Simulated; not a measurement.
# CY2, r2SCAN: a self-consistent calculation at fixed positions

Program: an electronic-structure code (development build), plane waves with its own PAW datasets. The cell is a slab in vacuum. It was generated, and needn't be a real material.

## Input

Lengths are in Å, energies in eV and positions fractional. Keys for the starting density, mixing and convergence are left out.

```yaml
crystal:
  lattice:
    - [6.32756, 0.0, 0.0]
    - [-1.004925, 3.482087, 0.0]
    - [0.0, 0.0, 19.39283691]
  atoms:
    - { symbol: C, position: [0.986468, 0.069572, 0.43830617] }
    - { symbol: "Y", position: [0.736773, 0.449994, 0.47842894] }
    - { symbol: "Y", position: [0.148186, 0.136259, 0.56169383] }
kpoints:
  mp_grid: { grid: [3, 5, 1], shift: [0.0, 0.0, 0.0] }
magnetization:
  spin_polarized: false
scf:
  occupations: { method: fermi_dirac }
  lower_state_search: "off"
hamiltonian:
  pseudopotentials: { kind: paw }
  xc: r2scan
efield:
  axis: 3
  dipole_correction: true
  amplitude: -0.09
basis:
  ecutwfc: 500
```

## Result

- Free energy: -7965.8909 eV per cell, -2655.2970 eV per atom (its zero depends on the PAW datasets)
- Energy extrapolated to zero smearing: -7965.8091 eV per cell
- Valence electrons: 26
- k-points at the start of the run: 8
- Spin: not polarised

Electrons near each atom are the smooth valence density's integral over a sphere (radii in Å: C 1.06, Y 1.40). The spheres may overlap, only waves up to 11 Å⁻¹ are summed, and the values aren't ionic charges.

| Atom | Electrons |
|---|---|
| C 1 | 3.30 |
| Y 2 | 8.79 |
| Y 3 | 8.76 |

Long-wave Fourier components of the smooth valence density, as its integral over the cell times exp(-iG·r), in electrons:

| h k l | d, Å | Re | Im |
|---|---|---|---|
| 0 0 1 | 19.393 | -24.2 | 1.06 |
| 0 0 2 | 9.696 | 19.5 | -1.59 |
| 0 0 3 | 6.464 | -13.3 | 1.39 |
| 1 0 0 | 6.079 | 8.35 | 2.05 |
| 1 0 1 | 5.801 | -3.86 | -1.88 |
| 1 0 -1 | 5.801 | -11.3 | -2.90 |
| 1 0 2 | 5.151 | -1.24 | 2.38 |
| 1 0 -2 | 5.151 | 12.1 | 4.21 |
| 0 0 4 | 4.848 | 7.04 | -0.58 |
| 1 0 3 | 4.429 | 5.84 | -3.31 |
| 1 0 -3 | 4.429 | -11.0 | -5.61 |
| 0 0 5 | 3.879 | -1.88 | -0.59 |
| 1 0 4 | 3.791 | -9.09 | 4.30 |
| 1 0 -4 | 3.791 | 8.65 | 6.71 |

This state isn't known to be the ground state.
